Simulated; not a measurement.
# ONa, PBE: a self-consistent calculation at fixed positions

Program: an electronic-structure code (development build), plane waves with its own PAW datasets. The system is an isolated atom, molecule or cluster in a periodic box.

## Input

Lengths are in Å, energies in eV and positions fractional. Keys for the starting density, mixing and convergence are left out.

```yaml
crystal:
  lattice:
    - [8.807556, 0.0, 0.0]
    - [0.0, 7.476533, 0.0]
    - [0.0, 0.0, 8.170531]
  atoms:
    - { symbol: O, position: [0.434856, 0.642699, 0.855823] }
    - { symbol: Na, position: [0.577191, 0.483507, 0.029171] }
kpoints:
  mp_grid: { grid: [1, 1, 1], shift: [0.0, 0.0, 0.0] }
magnetization:
  spin_polarized: false
scf:
  occupations: { method: fermi_dirac }
  lower_state_search: "off"
hamiltonian:
  pseudopotentials: { kind: paw }
  xc: pbe
basis:
  ecutwfc: 420
```

## Result

- Free energy: -2049.7875 eV per cell, -1024.8937 eV per atom (its zero depends on the PAW datasets)
- Energy extrapolated to zero smearing: -2049.6604 eV per cell
- Valence electrons: 15
- k-points at the start of the run: 1
- Spin: not polarised

Electrons near each atom are the smooth valence density's integral over a sphere (radii in Å: O 0.95, Na 1.40). The spheres may overlap, only waves up to 11 Å⁻¹ are summed, and the values aren't ionic charges.

| Atom | Electrons |
|---|---|
| O 1 | 5.29 |
| Na 2 | 8.19 |

Long-wave Fourier components of the smooth valence density, as its integral over the cell times exp(-iG·r), in electrons:

| h k l | d, Å | Re | Im |
|---|---|---|---|
| 1 0 0 | 8.808 | -13.0 | 1.19 |
| 0 0 1 | 8.171 | 11.8 | 3.55 |
| 0 1 0 | 7.476 | -11.8 | 4.10 |
| 1 0 1 | 5.990 | -7.70 | -1.03 |
| 1 0 -1 | 5.990 | -12.7 | 5.17 |
| 1 1 0 | 5.700 | 12.4 | -5.66 |
| 1 -1 0 | 5.700 | 8.05 | 1.47 |
| 0 1 1 | 5.516 | -13.6 | 0.56 |
| 0 1 -1 | 5.516 | -6.08 | 3.62 |
| 1 1 1 | 4.675 | 11.5 | -1.75 |
| 1 1 -1 | 4.675 | 8.36 | -7.00 |
| 1 -1 1 | 4.675 | 2.15 | -0.65 |
| 1 -1 -1 | 4.675 | 12.1 | -0.78 |
| 2 0 0 | 4.404 | 7.98 | -2.15 |

This state isn't known to be the ground state.
